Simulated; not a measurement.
# Pd4Co4O8F, r2SCAN: a self-consistent calculation at fixed positions

Program: an electronic-structure code (development build), plane waves with its own PAW datasets. The cell is a crystal's, with a point defect. It was generated, and needn't be a real material.

## Input

Lengths are in Å, energies in eV and positions fractional. Keys for the starting density, mixing and convergence are left out.

```yaml
crystal:
  lattice:
    - [4.392376, 2.503562, -0.077201]
    - [-2.784541, 4.758211, -0.024558]
    - [1.396123, 0.765557, 6.161654]
  atoms:
    - { symbol: Pd, position: [0.997259, 0.017978, 0.986959] }
    - { symbol: Pd, position: [0.994892, 0.498939, 0.967639] }
    - { symbol: Pd, position: [0.509011, 0.7905, 0.009379] }
    - { symbol: Pd, position: [0.498353, 0.253876, 0.010109] }
    - { symbol: Co, position: [0.016827, 0.23418, 0.498838] }
    - { symbol: Co, position: [0.02425, 0.726799, 0.51235] }
    - { symbol: Co, position: [0.470112, 0.492536, 0.498912] }
    - { symbol: Co, position: [0.476887, 0.98229, 0.506451] }
    - { symbol: O, position: [0.3769, 0.755093, 0.309976] }
    - { symbol: O, position: [0.369825, 0.288488, 0.305176] }
    - { symbol: O, position: [0.909195, 0.022593, 0.333401] }
    - { symbol: O, position: [0.90825, 0.515283, 0.321696] }
    - { symbol: O, position: [0.08871, 0.501808, 0.671473] }
    - { symbol: O, position: [0.098429, 0.003201, 0.677453] }
    - { symbol: O, position: [0.629863, 0.776457, 0.612489] }
    - { symbol: O, position: [0.623298, 0.228803, 0.672627] }
    - { symbol: F, position: [0.271699, 0.485193, 0.223518] }
kpoints:
  mp_grid: { grid: [4, 3, 3], shift: [0.0, 0.5, 0.5] }
magnetization:
  spin_polarized: false
scf:
  occupations: { method: fermi_dirac }
  lower_state_search: "off"
hamiltonian:
  pseudopotentials: { kind: paw }
  xc: r2scan
total_charge: -1
basis:
  ecutwfc: 500
```

## Result

- Free energy: -53790.5170 eV per cell, -3164.1481 eV per atom (its zero depends on the PAW datasets)
- Energy extrapolated to zero smearing: -53790.3757 eV per cell
- Valence electrons: 196
- k-points at the start of the run: 19
- Spin: not polarised

Electrons near each atom are the smooth valence density's integral over a sphere (radii in Å: Pd 1.40, Co 1.39, O 0.95, F 0.96). The spheres may overlap, only waves up to 11 Å⁻¹ are summed, and the values aren't ionic charges.

| Atom | Electrons |
|---|---|
| Pd 1 | 17.54 |
| Pd 2 | 17.68 |
| Pd 3 | 17.53 |
| Pd 4 | 17.88 |
| Co 5 | 18.22 |
| Co 6 | 18.29 |
| Co 7 | 17.50 |
| Co 8 | 18.12 |
| O 9 | 5.87 |
| O 10 | 6.08 |
| O 11 | 5.74 |
| O 12 | 5.71 |
| O 13 | 5.97 |
| O 14 | 5.83 |
| O 15 | 5.85 |
| O 16 | 5.67 |
| F 17 | 7.13 |

Long-wave Fourier components of the smooth valence density, as its integral over the cell times exp(-iG·r), in electrons:

| h k l | d, Å | Re | Im |
|---|---|---|---|
| 0 0 1 | 6.185 | -18.4 | -3.93 |
| 0 1 0 | 5.513 | -3.12 | -2.11 |
| 1 0 0 | 4.914 | 2.30 | -13.4 |
| 1 0 1 | 4.382 | -9.74 | 15.0 |
| 0 1 -1 | 4.133 | 2.85 | -11.4 |
| 0 1 1 | 4.097 | 1.96 | 2.27 |
| 1 -1 0 | 3.685 | -2.90 | 10.3 |
| 1 1 0 | 3.652 | -4.08 | 5.28 |
| 1 0 -1 | 3.470 | 5.99 | -1.06 |
| 1 -1 1 | 3.454 | 6.60 | -7.48 |
| 1 1 1 | 3.407 | 1.10 | -2.53 |
| 0 0 2 | 3.092 | 73.4 | -2.73 |
| 1 0 2 | 2.949 | -3.11 | 12.5 |
| 1 -1 -1 | 2.939 | -7.94 | 3.13 |

This state isn't known to be the ground state.
